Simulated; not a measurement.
# I2Na2O4H8, r2SCAN: a self-consistent calculation at fixed positions

Program: an electronic-structure code (development build), plane waves with its own PAW datasets. The cell is strained, with displaced atoms. It was generated, and needn't be a real material.

## Input

Lengths are in Å, energies in eV and positions fractional. Keys for the starting density, mixing and convergence are left out.

```yaml
crystal:
  lattice:
    - [5.7868, 0.038231, -0.045417]
    - [-2.839344, 6.36295, 0.020973]
    - [-1.07683, -3.067587, 6.260269]
  atoms:
    - { symbol: I, position: [0.138918, 0.878867, 0.219168] }
    - { symbol: I, position: [0.864229, 0.125056, 0.780067] }
    - { symbol: Na, position: [0.821534, 0.647634, 0.487753] }
    - { symbol: Na, position: [0.183404, 0.362632, 0.522547] }
    - { symbol: O, position: [0.383857, 0.509062, 0.286216] }
    - { symbol: O, position: [0.599241, 0.475073, 0.698804] }
    - { symbol: O, position: [0.213074, 0.712135, 0.71021] }
    - { symbol: O, position: [0.794329, 0.283804, 0.289858] }
    - { symbol: H, position: [0.384644, 0.848209, 0.739007] }
    - { symbol: H, position: [0.617654, 0.151271, 0.258824] }
    - { symbol: H, position: [0.201519, 0.743984, 0.85237] }
    - { symbol: H, position: [0.783395, 0.24514, 0.141754] }
    - { symbol: H, position: [0.264405, 0.372347, 0.153308] }
    - { symbol: H, position: [0.717736, 0.621413, 0.840871] }
    - { symbol: H, position: [0.354883, 0.637773, 0.290957] }
    - { symbol: H, position: [0.646028, 0.367497, 0.714842] }
kpoints:
  mp_grid: { grid: [4, 3, 3], shift: [0.5, 0.0, 0.0] }
magnetization:
  spin_polarized: false
scf:
  occupations: { method: fermi_dirac }
  lower_state_search: "off"
hamiltonian:
  pseudopotentials: { kind: paw }
  xc: r2scan
basis:
  ecutwfc: 500
```

## Result

- Free energy: -20443.0105 eV per cell, -1277.6882 eV per atom (its zero depends on the PAW datasets)
- Energy extrapolated to zero smearing: -20443.0105 eV per cell
- Valence electrons: 84
- k-points at the start of the run: 18
- Spin: not polarised

Electrons near each atom are the smooth valence density's integral over a sphere (radii in Å: I 1.40, Na 1.40, O 0.95, H 0.66). The spheres may overlap, only waves up to 11 Å⁻¹ are summed, and the values aren't ionic charges.

| Atom | Electrons |
|---|---|
| I 1 | 15.15 |
| I 2 | 15.16 |
| Na 3 | 8.36 |
| Na 4 | 8.44 |
| O 5 | 6.03 |
| O 6 | 6.02 |
| O 7 | 6.02 |
| O 8 | 6.01 |
| H 9 | 1.00 |
| H 10 | 1.00 |
| H 11 | 1.04 |
| H 12 | 1.04 |
| H 13 | 1.05 |
| H 14 | 0.91 |
| H 15 | 1.05 |
| H 16 | 1.17 |

Long-wave Fourier components of the smooth valence density, as its integral over the cell times exp(-iG·r), in electrons:

| h k l | d, Å | Re | Im |
|---|---|---|---|
| 0 0 1 | 6.251 | -15.1 | 0.40 |
| 0 1 0 | 5.731 | -4.18 | -0.55 |
| 0 1 -1 | 5.636 | 7.59 | 0.40 |
| 1 -1 0 | 5.236 | 0.01 | 0.58 |
| 1 0 0 | 4.980 | 17.0 | -0.79 |
| 1 0 -1 | 4.772 | 14.3 | -0.08 |
| 1 -1 1 | 4.099 | -23.4 | 0.20 |
| 1 -1 -1 | 3.934 | 10.3 | 0.03 |
| 0 1 1 | 3.523 | 21.8 | -0.68 |
| 0 1 -2 | 3.456 | -18.7 | -0.26 |
| 1 1 -1 | 3.448 | 13.5 | -0.80 |
| 1 0 1 | 3.372 | -13.4 | -0.25 |
| 1 -2 1 | 3.297 | -21.9 | 0.38 |
| 1 -2 0 | 3.270 | -34.7 | -0.67 |

This state isn't known to be the ground state.
